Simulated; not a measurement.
# SnCoS4Cu2, r2SCAN with spin-orbit coupling: a self-consistent calculation at fixed positions

Program: an electronic-structure code (development build), plane waves with its own PAW datasets. The cell matches entry 1533607 of the Crystallography Open Database, at 0.992 times its volume per atom.

## Input

Lengths are in Å, energies in eV and positions fractional. Keys for the starting density, mixing and convergence are left out.

```yaml
crystal:
  lattice:
    - [0.0, 5.38038, 0.0]
    - [5.38038, 0.0, 0.0]
    - [2.69019, 2.69019, -5.379283]
  atoms:
    - { symbol: Sn, position: [0.5, 0.5, 0.0] }
    - { symbol: Co, position: [0.0, 0.0, 0.0] }
    - { symbol: S, position: [0.3753, 0.3753, 0.7336] }
    - { symbol: S, position: [0.6247, 0.1089, 0.2664] }
    - { symbol: S, position: [0.8911, 0.8911, 0.7336] }
    - { symbol: S, position: [0.1089, 0.6247, 0.2664] }
    - { symbol: Cu, position: [0.75, 0.25, 0.5] }
    - { symbol: Cu, position: [0.25, 0.75, 0.5] }
kpoints:
  mp_grid: { grid: [4, 4, 4], shift: [0.0, 0.0, 0.5] }
magnetization:
  noncollinear: true
  spin_orbit: true
scf:
  occupations: { method: cold, width: 0.1465 }
hamiltonian:
  pseudopotentials: { kind: paw_fr }
  xc: r2scan
total_charge: -1
basis:
  ecutwfc: 500
```

## Result

- Free energy: -28032.9119 eV per cell, -3504.1140 eV per atom (its zero depends on the PAW datasets)
- Energy extrapolated to zero smearing: -28032.9078 eV per cell
- Valence electrons: 94
- k-points at the start of the run: 11
- Spin: spinor wavefunctions, with every site's spin moment under 0.01 μB

Electrons near each atom are the smooth valence density's integral over a sphere (radii in Å: Sn 1.40, Co 1.39, S 1.32, Cu 1.40). The spheres may overlap, only waves up to 11 Å⁻¹ are summed, and the values aren't ionic charges.

| Atom | Electrons |
|---|---|
| Sn 1 | 12.49 |
| Co 2 | 16.72 |
| S 3 | 5.55 |
| S 4 | 5.55 |
| S 5 | 5.55 |
| S 6 | 5.55 |
| Cu 7 | 18.91 |
| Cu 8 | 18.91 |

Long-wave Fourier components of the smooth valence density, as its integral over the cell times exp(-iG·r), in electrons:

| h k l | d, Å | Re | Im |
|---|---|---|---|
| 0 0 1 | 5.379 | -9.84 | 0.00 |
| 0 1 0 | 4.812 | 4.70 | 0.00 |
| 0 1 1 | 4.812 | 4.70 | 0.00 |
| 1 0 0 | 4.812 | 4.70 | 0.00 |
| 1 0 1 | 4.812 | 4.70 | 0.00 |
| 1 1 1 | 3.804 | -8.34 | 0.00 |
| 1 -1 0 | 3.804 | -8.34 | 0.00 |
| 1 1 0 | 3.106 | 50.8 | 11.1 |
| 1 1 2 | 3.106 | 50.8 | -11.1 |
| 1 -1 1 | 3.106 | 50.8 | 11.1 |
| 1 -1 -1 | 3.106 | 50.8 | -11.1 |
| 0 1 2 | 2.984 | 4.18 | 0.00 |
| 0 1 -1 | 2.984 | 4.18 | 0.00 |
| 1 0 2 | 2.984 | 4.18 | 0.00 |

A later search on this cell and these settings reached a lower state, so the state above isn't the ground state.
